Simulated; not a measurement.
# FeO3Ba, a composed functional +U: a self-consistent calculation at fixed positions

Program: an electronic-structure code (development build), plane waves with its own PAW datasets. The cell matches entry 4124844 of the Crystallography Open Database, at 1.034 times its volume per atom.

## Input

Lengths are in Å, energies in eV and positions fractional. Keys for the starting density, mixing and convergence are left out.

```yaml
crystal:
  lattice:
    - [4.065068, 0.0, 0.0]
    - [0.0, 4.065068, 0.0]
    - [0.0, 0.0, 4.065068]
  atoms:
    - { symbol: Fe, position: [0.5, 0.5, 0.5] }
    - { symbol: O, position: [0.5, 0.5, 0.0] }
    - { symbol: O, position: [0.0, 0.5, 0.5] }
    - { symbol: O, position: [0.5, 0.0, 0.5] }
    - { symbol: Ba, position: [0.0, 0.0, 0.0] }
kpoints:
  mp_grid: { grid: [5, 5, 5], shift: [0.0, 0.0, 0.0] }
magnetization:
  spin_polarized: false
scf:
  occupations: { method: gaussian, width: 0.0118 }
  lower_state_search: "off"
hamiltonian:
  pseudopotentials: { kind: paw }
  xc: { exchange: rpw86, correlation: pbe }
  hubbard:
    projectors: all-electron-ortho-atomic
    sites: [{ species: Fe, l: d, u: 3.78, j: 0.53 }]
basis:
  ecutwfc: 420
```

## Result

- Free energy: -12228.8811 eV per cell, -2445.7762 eV per atom (its zero depends on the PAW datasets)
- Energy extrapolated to zero smearing: -12228.8806 eV per cell
- Valence electrons: 44
- k-points at the start of the run: 10
- Spin: not polarised

Electrons near each atom are the smooth valence density's integral over a sphere (radii in Å: Fe 1.40, O 0.95, Ba 1.40). The spheres may overlap, only waves up to 11 Å⁻¹ are summed, and the values aren't ionic charges.

| Atom | Electrons |
|---|---|
| Fe 1 | 15.89 |
| O 2 | 5.57 |
| O 3 | 5.57 |
| O 4 | 5.57 |
| Ba 5 | 7.38 |

Eigenvalues of the Hubbard occupation matrices (for one spin):

- Fe 1 3d: 0.30 0.30 0.86 0.86 0.86

Long-wave Fourier components of the smooth valence density, as its integral over the cell times exp(-iG·r), in electrons:

| h k l | d, Å | Re | Im |
|---|---|---|---|
| 0 0 1 | 4.065 | -12.7 | 0.00 |
| 0 1 0 | 4.065 | -12.7 | 0.00 |
| 1 0 0 | 4.065 | -12.7 | 0.00 |
| 0 1 1 | 2.874 | 9.77 | 0.00 |
| 0 1 -1 | 2.874 | 9.77 | 0.00 |
| 1 0 1 | 2.874 | 9.77 | 0.00 |
| 1 0 -1 | 2.874 | 9.77 | 0.00 |
| 1 1 0 | 2.874 | 9.77 | 0.00 |
| 1 -1 0 | 2.874 | 9.77 | 0.00 |
| 1 1 1 | 2.347 | 3.22 | 0.00 |
| 1 1 -1 | 2.347 | 3.22 | 0.00 |
| 1 -1 1 | 2.347 | 3.22 | 0.00 |
| 1 -1 -1 | 2.347 | 3.22 | 0.00 |
| 0 0 2 | 2.033 | 18.6 | 0.00 |

This state isn't known to be the ground state.
